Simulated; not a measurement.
# Si2ThMn2, PBE with spin-orbit coupling: a self-consistent calculation at fixed positions

Program: an electronic-structure code (development build), plane waves with its own PAW datasets. The cell is strained, with displaced atoms. It was generated, and needn't be a real material.

## Input

Lengths are in Å, energies in eV and positions fractional. Keys for the starting density, mixing and convergence are left out.

```yaml
crystal:
  lattice:
    - [-0.081307, 4.138276, -0.033475]
    - [4.172355, -0.081307, 0.045555]
    - [1.986016, 2.072213, -5.401172]
  atoms:
    - { symbol: Si, position: [0.352611, 0.383707, 0.227754] }
    - { symbol: Si, position: [0.706472, 0.578175, 0.759152] }
    - { symbol: Th, position: [0.050688, 0.060477, 0.021549] }
    - { symbol: Mn, position: [0.671663, 0.286707, 0.535355], spin: 4.5, spin_axis: [0.3247, 0.33879, -0.88306] }
    - { symbol: Mn, position: [0.290653, 0.743231, 0.532142], spin: 4.5, spin_axis: [0.3247, 0.33879, -0.88306] }
kpoints:
  mp_grid: { grid: [5, 5, 4], shift: [0.0, 0.0, 0.0] }
magnetization:
  noncollinear: true
  spin_orbit: true
scf:
  occupations: { method: cold, width: 0.1538 }
hamiltonian:
  pseudopotentials: { kind: paw_fr }
  xc: pbe
basis:
  ecutwfc: 420
```

## Result

- Free energy: -22377.2716 eV per cell, -4475.4543 eV per atom (its zero depends on the PAW datasets)
- Energy extrapolated to zero smearing: -22377.2727 eV per cell
- Valence electrons: 50
- k-points at the start of the run: 100
- Spin: spinor wavefunctions
- Total spin moment of the cell: about (1.6, 0.3, -2.8) μB

Electrons near each atom are the smooth valence density's integral over a sphere (radii in Å: Si 1.40, Th 1.40, Mn 1.40). The spheres may overlap, only waves up to 11 Å⁻¹ are summed, and the values aren't ionic charges. The spin moments are the program's own, under a smooth weight round each atom that overlaps its neighbours', so an atom can show some of a neighbour's spin and they needn't add up to the total.

| Atom | Electrons | Spin moment (x, y, z), μB |
|---|---|---|
| Si 1 | 3.51 | -0.01, -0.01, 0.02 |
| Si 2 | 3.81 | 0.02, -0.01, 0.00 |
| Th 3 | 8.57 | -0.01, -0.01, 0.02 |
| Mn 4 | 14.62 | 1.82, -1.23, -0.83 |
| Mn 5 | 14.51 | -0.32, 1.55, -1.85 |

Long-wave Fourier components of the smooth valence density, as its integral over the cell times exp(-iG·r), in electrons:

| h k l | d, Å | Re | Im |
|---|---|---|---|
| 0 0 1 | 5.406 | -17.2 | 4.52 |
| 0 1 0 | 3.918 | -0.94 | -2.38 |
| 1 0 1 | 3.883 | 10.2 | -2.91 |
| 0 1 1 | 3.862 | 5.96 | -4.40 |
| 1 0 0 | 3.843 | -4.75 | -2.59 |
| 1 -1 0 | 2.995 | -12.1 | -4.24 |
| 1 1 1 | 2.881 | -15.3 | 1.14 |
| 0 1 -1 | 2.756 | 6.35 | -0.41 |
| 1 0 2 | 2.738 | -3.55 | 0.29 |
| 0 0 2 | 2.703 | 18.9 | -9.00 |
| 0 1 2 | 2.698 | 0.71 | 0.01 |
| 1 0 -1 | 2.696 | 11.1 | 1.46 |
| 1 -1 1 | 2.650 | 20.4 | -0.41 |
| 1 -1 -1 | 2.591 | 16.9 | 7.49 |

This state isn't known to be the ground state.
